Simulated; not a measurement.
# CaGa, a composed functional: a self-consistent calculation at fixed positions

Program: an electronic-structure code (development build), plane waves with its own PAW datasets. The cell is a known structure type with other elements put in, at an estimated volume. It was generated, and needn't be a real material.

## Input

Lengths are in Å, energies in eV and positions fractional. Keys for the starting density, mixing and convergence are left out.

```yaml
crystal:
  lattice:
    - [0.0, 2.612918, 2.612918]
    - [2.612918, 0.0, 2.612918]
    - [2.612918, 2.612918, 0.0]
  atoms:
    - { symbol: Ca, position: [0.0, 0.0, 0.0] }
    - { symbol: Ga, position: [0.5, 0.5, 0.5] }
kpoints:
  mp_grid: { grid: [6, 6, 6], shift: [0.0, 0.0, 0.0] }
magnetization:
  spin_polarized: false
scf:
  occupations: { method: fermi_dirac }
  lower_state_search: "off"
hamiltonian:
  pseudopotentials: { kind: paw }
  xc:
    exchange: { pbe: { weight: 1.0, kappa: 0.517, mu: 0.1813 } }
    correlation: pbe
basis:
  ecutwfc: 420
```

## Result

- Free energy: -5563.5422 eV per cell, -2781.7711 eV per atom (its zero depends on the PAW datasets)
- Energy extrapolated to zero smearing: -5563.5186 eV per cell
- Valence electrons: 23
- k-points at the start of the run: 16
- Spin: not polarised

Electrons near each atom are the smooth valence density's integral over a sphere (radii in Å: Ca 1.40, Ga 1.40). The spheres may overlap, only waves up to 11 Å⁻¹ are summed, and the values aren't ionic charges.

| Atom | Electrons |
|---|---|
| Ca 1 | 8.89 |
| Ga 2 | 12.27 |

Long-wave Fourier components of the smooth valence density, as its integral over the cell times exp(-iG·r), in electrons:

| h k l | d, Å | Re | Im |
|---|---|---|---|
| 0 0 1 | 3.017 | -3.41 | 0.00 |
| 0 1 0 | 3.017 | -3.41 | 0.00 |
| 1 0 0 | 3.017 | -3.41 | 0.00 |
| 1 1 1 | 3.017 | -3.41 | 0.00 |
| 0 1 1 | 2.613 | 13.2 | 0.00 |
| 1 0 1 | 2.613 | 13.2 | 0.00 |
| 1 1 0 | 2.613 | 13.2 | 0.00 |
| 1 2 1 | 1.848 | 9.67 | 0.00 |
| 2 1 1 | 1.848 | 9.67 | 0.00 |
| 0 1 -1 | 1.848 | 9.67 | 0.00 |
| 1 0 -1 | 1.848 | 9.67 | 0.00 |
| 1 1 2 | 1.848 | 9.67 | 0.00 |
| 1 -1 0 | 1.848 | 9.67 | 0.00 |
| 1 2 2 | 1.576 | -3.32 | 0.00 |

This state isn't known to be the ground state.
